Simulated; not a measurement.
# ThPb3, HSE06: a self-consistent calculation at fixed positions

Program: an electronic-structure code (development build), plane waves with its own PAW datasets. The cell is a known structure type with other elements put in, at an estimated volume. It was generated, and needn't be a real material.

## Input

Lengths are in Å, energies in eV and positions fractional. Keys for the starting density, mixing and convergence are left out.

```yaml
crystal:
  lattice:
    - [5.203973, 0.0, 0.0]
    - [0.0, 5.203973, 0.0]
    - [0.0, 0.0, 5.203973]
  atoms:
    - { symbol: Th, position: [0.0, 0.0, 0.0] }
    - { symbol: Pb, position: [0.0, 0.5, 0.5] }
    - { symbol: Pb, position: [0.5, 0.0, 0.5] }
    - { symbol: Pb, position: [0.5, 0.5, 0.0] }
kpoints:
  mp_grid: { grid: [2, 2, 2], shift: [0, 0, 0] }
magnetization:
  spin_polarized: false
scf:
  occupations: { method: fermi_dirac }
hamiltonian:
  pseudopotentials: { kind: paw }
  xc: hse06
basis:
  ecutwfc: 420
```

## Result

The hybrid ran on the mesh above. Its free energy and density were then corrected to a 4×4×4 mesh, by adding the change that a PBE run showed between the two meshes.

- Free energy: -48966.4669 eV per cell, -12241.6167 eV per atom (its zero depends on the PAW datasets)
- Valence electrons: 54
- k-points at the start of the run: 4
- Spin: not polarised

Electrons near each atom are the smooth valence density's integral over a sphere (radii in Å: Th 1.40, Pb 1.40). The spheres may overlap, only waves up to 11 Å⁻¹ are summed, and the values aren't ionic charges.

| Atom | Electrons |
|---|---|
| Th 1 | 8.27 |
| Pb 2 | 11.96 |
| Pb 3 | 11.96 |
| Pb 4 | 11.96 |

Long-wave Fourier components of the smooth valence density, as its integral over the cell times exp(-iG·r), in electrons:

| h k l | d, Å | Re | Im |
|---|---|---|---|
| 0 0 1 | 5.204 | -3.32 | 0.00 |
| 0 1 0 | 5.204 | -3.32 | 0.00 |
| 1 0 0 | 5.204 | -3.32 | 0.00 |
| 0 1 1 | 3.680 | -3.90 | 0.00 |
| 0 1 -1 | 3.680 | -3.90 | 0.00 |
| 1 0 1 | 3.680 | -3.90 | 0.00 |
| 1 0 -1 | 3.680 | -3.90 | 0.00 |
| 1 1 0 | 3.680 | -3.90 | 0.00 |
| 1 -1 0 | 3.680 | -3.90 | 0.00 |
| 1 1 1 | 3.005 | 26.1 | 0.00 |
| 1 1 -1 | 3.005 | 26.1 | 0.00 |
| 1 -1 1 | 3.005 | 26.1 | 0.00 |
| 1 -1 -1 | 3.005 | 26.1 | 0.00 |
| 0 0 2 | 2.602 | 21.6 | 0.00 |

This state isn't known to be the ground state.
